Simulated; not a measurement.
# Se4Ge4, a composed functional: a self-consistent calculation at fixed positions

Program: an electronic-structure code (development build), plane waves with its own PAW datasets. The cell matches entry 4003515 of the Crystallography Open Database, at 0.973 times its volume per atom.

## Input

Lengths are in Å, energies in eV and positions fractional. Keys for the starting density, mixing and convergence are left out.

```yaml
crystal:
  lattice:
    - [10.733661, 0.0, 0.0]
    - [0.0, 3.800328, 0.0]
    - [0.0, 0.0, 4.355094]
  atoms:
    - { symbol: Se, position: [0.1465, 0.75, 0.4976] }
    - { symbol: Se, position: [0.3535, 0.25, 0.9976] }
    - { symbol: Se, position: [0.6465, 0.75, 0.0024] }
    - { symbol: Se, position: [0.8535, 0.25, 0.5024] }
    - { symbol: Ge, position: [0.37899, 0.75, 0.6113] }
    - { symbol: Ge, position: [0.12101, 0.25, 0.1113] }
    - { symbol: Ge, position: [0.87899, 0.75, 0.8887] }
    - { symbol: Ge, position: [0.62101, 0.25, 0.3887] }
kpoints:
  mp_grid: { grid: [2, 5, 4], shift: [0.5, 0.5, 0.0] }
magnetization:
  spin_polarized: false
scf:
  occupations: { method: fermi_dirac }
  lower_state_search: "off"
hamiltonian:
  pseudopotentials: { kind: paw }
  xc: { exchange: b88, correlation: lda }
basis:
  ecutwfc: 420
```

## Result

- Free energy: -39438.7148 eV per cell, -4929.8394 eV per atom (its zero depends on the PAW datasets)
- Energy extrapolated to zero smearing: -39438.7145 eV per cell
- Valence electrons: 120
- k-points at the start of the run: 9
- Spin: not polarised

Electrons near each atom are the smooth valence density's integral over a sphere (radii in Å: Se 1.40, Ge 1.40). The spheres may overlap, only waves up to 11 Å⁻¹ are summed, and the values aren't ionic charges.

| Atom | Electrons |
|---|---|
| Se 1 | 15.18 |
| Se 2 | 15.18 |
| Se 3 | 15.18 |
| Se 4 | 15.18 |
| Ge 5 | 12.75 |
| Ge 6 | 12.75 |
| Ge 7 | 12.75 |
| Ge 8 | 12.75 |

Long-wave Fourier components of the smooth valence density, as its integral over the cell times exp(-iG·r), in electrons:

| h k l | d, Å | Re | Im |
|---|---|---|---|
| 2 0 0 | 5.367 | -12.4 | 0.00 |
| 1 0 1 | 4.036 | -6.22 | 0.00 |
| 1 0 -1 | 4.036 | -6.22 | 0.00 |
| 2 0 1 | 3.382 | -26.9 | 0.00 |
| 2 0 -1 | 3.382 | 26.9 | 0.00 |
| 2 1 0 | 3.102 | 3.83 | 0.00 |
| 2 -1 0 | 3.102 | -3.83 | 0.00 |
| 0 1 1 | 2.863 | -23.4 | 0.00 |
| 0 1 -1 | 2.863 | 23.4 | 0.00 |
| 1 1 1 | 2.767 | -52.5 | 0.00 |
| 1 1 -1 | 2.767 | -52.5 | 0.00 |
| 1 -1 1 | 2.767 | 52.5 | 0.00 |
| 1 -1 -1 | 2.767 | 52.5 | 0.00 |
| 3 0 1 | 2.765 | 20.2 | 0.00 |

This state isn't known to be the ground state.
